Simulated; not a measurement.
# K, r2SCAN: a self-consistent calculation at fixed positions

Program: an electronic-structure code (development build), plane waves with its own PAW datasets. The system is an isolated atom, molecule or cluster in a periodic box.

## Input

Lengths are in Å, energies in eV and positions fractional. Keys for the starting density, mixing and convergence are left out.

```yaml
crystal:
  lattice:
    - [7.743818, 0.0, 0.0]
    - [0.0, 7.743818, 0.0]
    - [0.0, 0.0, 7.743818]
  atoms:
    - { symbol: K, position: [0.5, 0.5, 0.5], spin: 1.0 }
kpoints:
  mp_grid: { grid: [1, 1, 1], shift: [0.0, 0.0, 0.0] }
magnetization:
  spin_polarized: true
scf:
  occupations: { method: fermi_dirac }
hamiltonian:
  pseudopotentials: { kind: paw }
  xc: r2scan
basis:
  ecutwfc: 500
```

## Result

- Free energy: -1542.1241 eV per cell, -1542.1241 eV per atom (its zero depends on the PAW datasets)
- Energy extrapolated to zero smearing: -1542.1060 eV per cell
- Valence electrons: 9
- k-points at the start of the run: 1
- Spin: collinear
- Total spin moment of the cell: about 0.9 μB

Electrons near each atom are the smooth valence density's integral over a sphere (radii in Å: K 1.40). The spheres may overlap, only waves up to 11 Å⁻¹ are summed, and the values aren't ionic charges. The spin moments are the program's own, from other spheres that don't overlap.

| Atom | Electrons | Spin moment, μB |
|---|---|---|
| K 1 | 7.77 | 0.63 |

Long-wave Fourier components of the smooth valence density, as its integral over the cell times exp(-iG·r), in electrons:

| h k l | d, Å | Re | Im |
|---|---|---|---|
| 0 0 1 | 7.744 | -7.74 | 0.00 |
| 0 1 0 | 7.744 | -7.74 | 0.00 |
| 1 0 0 | 7.744 | -7.74 | 0.00 |
| 0 1 1 | 5.476 | 7.04 | 0.00 |
| 0 1 -1 | 5.476 | 7.04 | 0.00 |
| 1 0 1 | 5.476 | 7.04 | 0.00 |
| 1 0 -1 | 5.476 | 7.04 | 0.00 |
| 1 1 0 | 5.476 | 7.04 | 0.00 |
| 1 -1 0 | 5.476 | 7.04 | 0.00 |
| 1 1 1 | 4.471 | -6.50 | 0.00 |
| 1 1 -1 | 4.471 | -6.50 | 0.00 |
| 1 -1 1 | 4.471 | -6.50 | 0.00 |
| 1 -1 -1 | 4.471 | -6.50 | 0.00 |
| 0 0 2 | 3.872 | 6.08 | 0.00 |

This state isn't known to be the ground state.
